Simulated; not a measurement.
# Ag, PBE: a self-consistent calculation at fixed positions

Program: an electronic-structure code (development build), plane waves with its own PAW datasets. The system is an isolated atom, molecule or cluster in a periodic box.

## Input

Lengths are in Å, energies in eV and positions fractional. Keys for the starting density, mixing and convergence are left out.

```yaml
crystal:
  lattice:
    - [9.916331, 0.0, 0.0]
    - [0.0, 9.582019, 0.0]
    - [0.0, 0.0, 9.799609]
  atoms:
    - { symbol: Ag, position: [0.5, 0.5, 0.5], spin: 1.0 }
kpoints:
  mp_grid: { grid: [1, 1, 1], shift: [0.0, 0.0, 0.0] }
magnetization:
  spin_polarized: true
scf:
  occupations: { method: fermi_dirac, width: 0.0799 }
hamiltonian:
  pseudopotentials: { kind: paw }
  xc: pbe
basis:
  ecutwfc: 420
```

## Result

- Free energy: -7588.0324 eV per cell, -7588.0324 eV per atom (its zero depends on the PAW datasets)
- Energy extrapolated to zero smearing: -7588.0285 eV per cell
- Valence electrons: 19
- k-points at the start of the run: 1
- Spin: collinear
- Total spin moment of the cell: about 1.0 μB

Electrons near each atom are the smooth valence density's integral over a sphere (radii in Å: Ag 1.40). The spheres may overlap, only waves up to 11 Å⁻¹ are summed, and the values aren't ionic charges. The spin moments are the program's own, from other spheres that don't overlap.

| Atom | Electrons | Spin moment, μB |
|---|---|---|
| Ag 1 | 17.79 | 0.98 |

Long-wave Fourier components of the smooth valence density, as its integral over the cell times exp(-iG·r), in electrons:

| h k l | d, Å | Re | Im |
|---|---|---|---|
| 1 0 0 | 9.916 | -18.2 | 0.00 |
| 0 0 1 | 9.800 | -18.2 | 0.00 |
| 0 1 0 | 9.582 | -18.1 | 0.00 |
| 1 0 1 | 6.970 | 17.4 | 0.00 |
| 1 0 -1 | 6.970 | 17.4 | 0.00 |
| 1 1 0 | 6.891 | 17.4 | 0.00 |
| 1 -1 0 | 6.891 | 17.4 | 0.00 |
| 0 1 1 | 6.851 | 17.4 | 0.00 |
| 0 1 -1 | 6.851 | 17.4 | 0.00 |
| 1 1 1 | 5.637 | -16.7 | 0.00 |
| 1 1 -1 | 5.637 | -16.7 | 0.00 |
| 1 -1 1 | 5.637 | -16.7 | 0.00 |
| 1 -1 -1 | 5.637 | -16.7 | 0.00 |
| 2 0 0 | 4.958 | 16.1 | 0.00 |

This state isn't known to be the ground state.
